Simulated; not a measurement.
# S2LiY, PBE: a self-consistent calculation at fixed positions

Program: an electronic-structure code (development build), plane waves with its own PAW datasets. The cell is a known structure type with other elements put in, at an estimated volume. It was generated, and needn't be a real material.

## Input

Lengths are in Å, energies in eV and positions fractional. Keys for the starting density, mixing and convergence are left out.

```yaml
crystal:
  lattice:
    - [3.61408, 0.0, 0.0]
    - [-1.80704, 3.12989, 0.0]
    - [0.0, 0.0, 6.562608]
  atoms:
    - { symbol: S, position: [0.3333, 0.6667, 0.235] }
    - { symbol: S, position: [0.6667, 0.3333, 0.765] }
    - { symbol: Li, position: [0.0, 0.0, 0.5] }
    - { symbol: "Y", position: [0.0, 0.0, 0.0] }
kpoints:
  mp_grid: { grid: [6, 6, 3], shift: [0.0, 0.0, 0.0] }
magnetization:
  spin_polarized: false
scf:
  occupations: { method: fermi_dirac, width: 0.0145 }
  lower_state_search: "off"
hamiltonian:
  pseudopotentials: { kind: paw }
  xc: pbe
basis:
  ecutwfc: 420
```

## Result

- Free energy: -5864.2266 eV per cell, -1466.0566 eV per atom (its zero depends on the PAW datasets)
- Energy extrapolated to zero smearing: -5864.2266 eV per cell
- Valence electrons: 26
- k-points at the start of the run: 34
- Spin: not polarised

Electrons near each atom are the smooth valence density's integral over a sphere (radii in Å: S 1.32, Li 1.40, Y 1.40). The spheres may overlap, only waves up to 11 Å⁻¹ are summed, and the values aren't ionic charges.

| Atom | Electrons |
|---|---|
| S 1 | 5.52 |
| S 2 | 5.52 |
| Li 3 | 2.56 |
| Y 4 | 9.17 |

Long-wave Fourier components of the smooth valence density, as the integral over the cell of the density times exp(-iG·r), in electrons:

| h k l | d, Å | Re | Im |
|---|---|---|---|
| 0 0 1 | 6.563 | 7.50 | 0.00 |
| 0 0 2 | 3.281 | 1.57 | 0.00 |
| 0 1 0 | 3.130 | 4.50 | 0.00 |
| 1 0 0 | 3.130 | 4.50 | 0.00 |
| 1 -1 0 | 3.130 | 4.50 | 0.00 |
| 0 1 1 | 2.825 | 7.06 | 0.00 |
| 0 1 -1 | 2.825 | -1.25 | 0.00 |
| 1 0 1 | 2.825 | -1.25 | 0.00 |
| 1 0 -1 | 2.825 | 7.06 | 0.00 |
| 1 -1 1 | 2.825 | 7.06 | 0.00 |
| 1 -1 -1 | 2.825 | -1.24 | 0.00 |
| 0 1 2 | 2.265 | 7.08 | 0.00 |
| 0 1 -2 | 2.265 | 5.93 | 0.00 |
| 1 0 2 | 2.265 | 5.93 | 0.00 |

This state isn't known to be the ground state.
